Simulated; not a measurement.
# Bi4Fe4O12, PBE: a self-consistent calculation at fixed positions

Program: an electronic-structure code (development build), plane waves with its own PAW datasets. The cell matches entry 2102914 of the Crystallography Open Database, at 0.993 times its volume per atom.

## Input

Lengths are in Å, energies in eV and positions fractional. Keys for the starting density, mixing and convergence are left out.

```yaml
crystal:
  lattice:
    - [0.0, 3.22479588, 9.27085921]
    - [5.58549506, 0.0, 0.0]
    - [0.0, -3.2247859, 4.6354296]
  atoms:
    - { symbol: Bi, position: [0.0, 0.0, 0.0] }
    - { symbol: Bi, position: [0.5, 0.5, 0.0] }
    - { symbol: Bi, position: [0.0, 0.5, 0.5] }
    - { symbol: Bi, position: [0.5, 0.0, 0.5] }
    - { symbol: Fe, position: [0.22155, 0.0, 0.22155], spin: 4.0 }
    - { symbol: Fe, position: [0.72155, 0.5, 0.22155], spin: 4.0 }
    - { symbol: Fe, position: [0.22155, 0.5, 0.72155], spin: -4.0 }
    - { symbol: Fe, position: [0.72155, 0.0, 0.72155], spin: -4.0 }
    - { symbol: O, position: [0.46214, 0.93985, 0.93589] }
    - { symbol: O, position: [0.96214, 0.43985, 0.93589] }
    - { symbol: O, position: [0.16894, 0.76695, 0.52229] }
    - { symbol: O, position: [0.66894, 0.26695, 0.52229] }
    - { symbol: O, position: [0.22909, 0.2932, 0.40199] }
    - { symbol: O, position: [0.72909, 0.7932, 0.40199] }
    - { symbol: O, position: [0.22909, 0.2068, 0.90199] }
    - { symbol: O, position: [0.72909, 0.7068, 0.90199] }
    - { symbol: O, position: [0.46214, 0.56015, 0.43589] }
    - { symbol: O, position: [0.96214, 0.06015, 0.43589] }
    - { symbol: O, position: [0.16894, 0.73305, 0.02229] }
    - { symbol: O, position: [0.66894, 0.23305, 0.02229] }
kpoints:
  mp_grid: { grid: [3, 3, 4], shift: [0.0, 0.5, 0.5] }
magnetization:
  spin_polarized: true
scf:
  occupations: { method: gaussian, width: 0.0217 }
hamiltonian:
  pseudopotentials: { kind: paw }
  xc: pbe
total_charge: -2
basis:
  ecutwfc: 420
```

## Result

- Free energy: -74286.3132 eV per cell, -3714.3157 eV per atom (its zero depends on the PAW datasets)
- Energy extrapolated to zero smearing: -74286.3116 eV per cell
- Valence electrons: 198
- k-points at the start of the run: 18
- Spin: collinear
- Total spin moment of the cell: about 0.0 μB

Electrons near each atom are the smooth valence density's integral over a sphere (radii in Å: Bi 1.40, Fe 1.40, O 0.95). The spheres may overlap, only waves up to 11 Å⁻¹ are summed, and the values aren't ionic charges. The spin moments are the program's own, from other spheres that don't overlap.

| Atom | Electrons | Spin moment, μB |
|---|---|---|
| Bi 1 | 12.72 | 0.00 |
| Bi 2 | 12.72 | 0.00 |
| Bi 3 | 12.72 | 0.00 |
| Bi 4 | 12.72 | 0.00 |
| Fe 5 | 16.10 | 3.21 |
| Fe 6 | 16.10 | 3.21 |
| Fe 7 | 16.10 | -3.21 |
| Fe 8 | 16.10 | -3.21 |
| O 9 | 5.70 | 0.05 |
| O 10 | 5.70 | 0.05 |
| O 11 | 5.70 | 0.05 |
| O 12 | 5.70 | 0.05 |
| O 13 | 5.70 | 0.05 |
| O 14 | 5.70 | 0.05 |
| O 15 | 5.70 | -0.05 |
| O 16 | 5.70 | -0.05 |
| O 17 | 5.70 | -0.05 |
| O 18 | 5.70 | -0.05 |
| O 19 | 5.70 | -0.05 |
| O 20 | 5.70 | -0.05 |

Long-wave Fourier components of the smooth valence density, as its integral over the cell times exp(-iG·r), in electrons:

| h k l | d, Å | Re | Im |
|---|---|---|---|
| 2 0 0 | 3.971 | -20.8 | -31.3 |
| 1 1 1 | 3.971 | -20.8 | -31.3 |
| 1 -1 1 | 3.971 | -20.8 | -31.3 |
| 3 1 1 | 2.823 | 53.1 | 16.5 |
| 3 -1 1 | 2.823 | 53.1 | 16.5 |
| 2 0 2 | 2.823 | 53.1 | 16.5 |
| 1 1 -1 | 2.793 | 53.6 | 0.00 |
| 1 -1 -1 | 2.793 | 53.6 | 0.00 |
| 0 2 0 | 2.793 | 53.6 | 0.00 |
| 3 1 0 | 2.392 | 16.5 | -13.5 |
| 3 -1 0 | 2.392 | -16.5 | 13.5 |
| 1 1 2 | 2.392 | 16.5 | -13.5 |
| 1 -1 2 | 2.392 | -16.5 | 13.5 |
| 2 2 1 | 2.392 | -16.5 | 13.5 |

This state isn't known to be the ground state.
